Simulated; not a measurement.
# Ti2Pd2, r2SCAN: a self-consistent calculation at fixed positions

Program: an electronic-structure code (development build), plane waves with its own PAW datasets. The cell is a known structure type with other elements put in, at an estimated volume. It was generated, and needn't be a real material.

## Input

Lengths are in Å, energies in eV and positions fractional. Keys for the starting density, mixing and convergence are left out.

```yaml
crystal:
  lattice:
    - [2.46039923, 2.46039923, 4.92079846]
    - [-2.46039923, 2.46039923, 0.0]
    - [2.46039923, 2.46039923, 0.0]
  atoms:
    - { symbol: Ti, position: [0.0, 0.0, 0.0], spin: 1.0 }
    - { symbol: Ti, position: [0.5, 0.5, 0.0], spin: 1.0 }
    - { symbol: Pd, position: [0.0, 0.5, 0.5], spin: 1.0 }
    - { symbol: Pd, position: [0.5, 0.0, 0.5], spin: 1.0 }
kpoints:
  mp_grid: { grid: [4, 5, 6], shift: [0.0, 0.0, 0.0] }
magnetization:
  spin_polarized: true
scf:
  occupations: { method: fermi_dirac }
hamiltonian:
  pseudopotentials: { kind: paw }
  xc: r2scan
basis:
  ecutwfc: 500
```

## Result

- Free energy: -18980.0800 eV per cell, -4745.0200 eV per atom (its zero depends on the PAW datasets)
- Energy extrapolated to zero smearing: -18980.0296 eV per cell
- Valence electrons: 60
- k-points at the start of the run: 42
- Spin: collinear, with every site's spin moment under 0.01 μB

Electrons near each atom are the smooth valence density's integral over a sphere (radii in Å: Ti 1.40, Pd 1.40). The spheres may overlap, only waves up to 11 Å⁻¹ are summed, and the values aren't ionic charges.

| Atom | Electrons |
|---|---|
| Ti 1 | 11.31 |
| Ti 2 | 11.31 |
| Pd 3 | 17.81 |
| Pd 4 | 17.81 |

Long-wave Fourier components of the smooth valence density, as the integral over the cell of the density times exp(-iG·r), in electrons:

| h k l | d, Å | Re | Im |
|---|---|---|---|
| 0 0 1 | 2.841 | -8.36 | 0.00 |
| 2 0 1 | 2.841 | -8.36 | 0.00 |
| 1 1 0 | 2.841 | -8.36 | 0.00 |
| 1 -1 0 | 2.841 | -8.36 | 0.00 |
| 1 1 1 | 2.460 | 31.4 | 0.00 |
| 1 -1 1 | 2.460 | 31.4 | 0.00 |
| 2 0 0 | 2.460 | 31.4 | 0.00 |
| 2 0 2 | 1.740 | 19.5 | 0.00 |
| 3 -1 1 | 1.740 | 19.5 | 0.00 |
| 0 2 0 | 1.740 | 19.5 | 0.00 |
| 1 1 -1 | 1.740 | 19.5 | 0.00 |
| 1 -1 -1 | 1.740 | 19.5 | 0.00 |
| 3 1 1 | 1.740 | 19.5 | 0.00 |
| 3 -1 2 | 1.484 | -2.21 | 0.00 |

This state isn't known to be the ground state.
